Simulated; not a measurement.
# Tb4Se3N2, r2SCAN: a self-consistent calculation at fixed positions

Program: an electronic-structure code (development build), plane waves with its own PAW datasets. The cell is disordered. It was generated, and needn't be a real material.

## Input

Lengths are in Å, energies in eV and positions fractional. Keys for the starting density, mixing and convergence are left out.

```yaml
crystal:
  lattice:
    - [4.569225, 0.474829, 0.958692]
    - [0.130614, 6.819389, 0.462116]
    - [-0.202172, 0.642683, 6.706576]
  atoms:
    - { symbol: Tb, position: [0.604895, 0.049649, 0.952315] }
    - { symbol: Tb, position: [0.106682, 0.498751, 0.449018] }
    - { symbol: Se, position: [0.976678, 0.810419, 0.696433] }
    - { symbol: "N", position: [0.477725, 0.20137, 0.582437] }
    - { symbol: "N", position: [0.035201, 0.978342, 0.167991] }
    - { symbol: Se, position: [0.97338, 0.109659, 0.447995] }
    - { symbol: Se, position: [0.667122, 0.534675, 0.185668] }
    - { symbol: Tb, position: [0.532765, 0.856165, 0.440424] }
    - { symbol: Tb, position: [0.23985, 0.489213, 0.93916] }
kpoints:
  mp_grid: { grid: [4, 3, 3], shift: [0.5, 0.0, 0.5] }
magnetization:
  spin_polarized: false
scf:
  occupations: { method: gaussian, width: 0.1592 }
  lower_state_search: standard
hamiltonian:
  pseudopotentials: { kind: paw }
  xc: r2scan
basis:
  ecutwfc: 500
```

## Result

- Free energy: -57013.0290 eV per cell, -6334.7810 eV per atom (its zero depends on the PAW datasets)
- Energy extrapolated to zero smearing: -57012.8713 eV per cell
- Valence electrons: 134
- k-points at the start of the run: 18
- Spin: not polarised

Electrons near each atom are the smooth valence density's integral over a sphere (radii in Å: Tb 1.40, Se 1.40, N 1.02). The spheres may overlap, only waves up to 11 Å⁻¹ are summed, and the values aren't ionic charges.

| Atom | Electrons |
|---|---|
| Tb 1 | 16.74 |
| Tb 2 | 16.87 |
| Se 3 | 15.36 |
| N 4 | 4.49 |
| N 5 | 4.51 |
| Se 6 | 15.14 |
| Se 7 | 15.18 |
| Tb 8 | 16.87 |
| Tb 9 | 16.84 |

Long-wave Fourier components of the smooth valence density, as its integral over the cell times exp(-iG·r), in electrons:

| h k l | d, Å | Re | Im |
|---|---|---|---|
| 0 1 0 | 6.708 | 1.32 | 10.4 |
| 0 0 1 | 6.559 | -14.7 | -6.33 |
| 0 1 1 | 5.060 | -13.8 | 3.32 |
| 1 0 0 | 4.587 | 6.09 | 2.33 |
| 0 1 -1 | 4.391 | -6.88 | -16.9 |
| 1 0 1 | 4.091 | -10.6 | 9.61 |
| 1 1 0 | 3.990 | -11.3 | 22.1 |
| 1 1 1 | 3.817 | -30.7 | 12.7 |
| 1 -1 0 | 3.611 | -3.10 | 21.9 |
| 1 0 -1 | 3.496 | -27.9 | -3.95 |
| 0 2 0 | 3.354 | 37.1 | -2.66 |
| 0 0 2 | 3.280 | 30.2 | 16.4 |
| 1 -1 1 | 3.239 | 5.28 | -13.6 |
| 0 2 1 | 3.173 | 13.4 | -25.9 |

This state isn't known to be the ground state.
